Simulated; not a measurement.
# Hg6S4Cl4, r2SCAN: a self-consistent calculation at fixed positions

Program: an electronic-structure code (development build), plane waves with its own PAW datasets. The cell is strained, with displaced atoms. It was generated, and needn't be a real material.

## Input

Lengths are in Å, energies in eV and positions fractional. Keys for the starting density, mixing and convergence are left out.

```yaml
crystal:
  lattice:
    - [-4.49707, 4.496914, 4.496847]
    - [4.497234, -4.497225, 4.497322]
    - [4.497008, 4.497164, -4.497158]
  atoms:
    - { symbol: Hg, position: [0.24054, 0.600022, 0.277044] }
    - { symbol: Hg, position: [0.755483, 0.957038, 0.189106] }
    - { symbol: Hg, position: [0.343252, 0.322099, 0.600307] }
    - { symbol: Hg, position: [0.186435, 0.742368, 0.946467] }
    - { symbol: Hg, position: [0.564273, 0.292107, 0.239925] }
    - { symbol: Hg, position: [0.957769, 0.216965, 0.751922] }
    - { symbol: S, position: [0.531672, 0.516193, 0.526314] }
    - { symbol: S, position: [0.519687, 0.029946, 0.994932] }
    - { symbol: S, position: [0.942662, 0.554442, 0.033933] }
    - { symbol: S, position: [0.950861, 0.946678, 0.443419] }
    - { symbol: Cl, position: [0.027492, 0.027866, 0.022534] }
    - { symbol: Cl, position: [0.437372, 0.929926, 0.435183] }
    - { symbol: Cl, position: [0.478318, 0.487136, 0.001652] }
    - { symbol: Cl, position: [0.987541, 0.498139, 0.51244] }
kpoints:
  mp_grid: { grid: [3, 3, 3], shift: [0.5, 0.5, 0.5] }
magnetization:
  spin_polarized: false
scf:
  occupations: { method: fermi_dirac }
  lower_state_search: "off"
hamiltonian:
  pseudopotentials: { kind: paw }
  xc: r2scan
basis:
  ecutwfc: 500
```

## Result

- Free energy: -90926.3420 eV per cell, -6494.7387 eV per atom (its zero depends on the PAW datasets)
- Energy extrapolated to zero smearing: -90926.3416 eV per cell
- Valence electrons: 172
- k-points at the start of the run: 14
- Spin: not polarised

Electrons near each atom are the smooth valence density's integral over a sphere (radii in Å: Hg 1.40, S 1.32, Cl 1.28). The spheres may overlap, only waves up to 11 Å⁻¹ are summed, and the values aren't ionic charges.

| Atom | Electrons |
|---|---|
| Hg 1 | 18.88 |
| Hg 2 | 18.90 |
| Hg 3 | 18.71 |
| Hg 4 | 18.52 |
| Hg 5 | 18.83 |
| Hg 6 | 18.36 |
| S 7 | 5.55 |
| S 8 | 5.68 |
| S 9 | 5.32 |
| S 10 | 5.48 |
| Cl 11 | 6.18 |
| Cl 12 | 6.46 |
| Cl 13 | 6.21 |
| Cl 14 | 6.19 |

Long-wave Fourier components of the smooth valence density, as the integral over the cell of the density times exp(-iG·r), in electrons:

| h k l | d, Å | Re | Im |
|---|---|---|---|
| 0 1 -1 | 6.360 | -4.39 | 26.1 |
| 0 1 0 | 6.360 | -7.45 | -13.6 |
| 1 -1 0 | 6.360 | -7.28 | 18.3 |
| 0 0 1 | 6.360 | 7.99 | -22.2 |
| 1 0 -1 | 6.360 | -2.21 | -20.2 |
| 1 0 0 | 6.360 | -0.35 | -18.2 |
| 1 -1 -1 | 4.497 | -15.7 | -14.4 |
| 1 1 -1 | 4.497 | -21.8 | 10.1 |
| 1 -1 1 | 4.497 | -21.1 | 9.11 |
| 0 2 -1 | 3.672 | -3.74 | 14.9 |
| 1 -2 0 | 3.672 | 11.5 | 43.8 |
| 1 -2 1 | 3.672 | -5.28 | -45.1 |
| 1 1 -2 | 3.672 | -26.8 | -30.8 |
| 0 1 -2 | 3.672 | 21.4 | 26.1 |

This state isn't known to be the ground state.
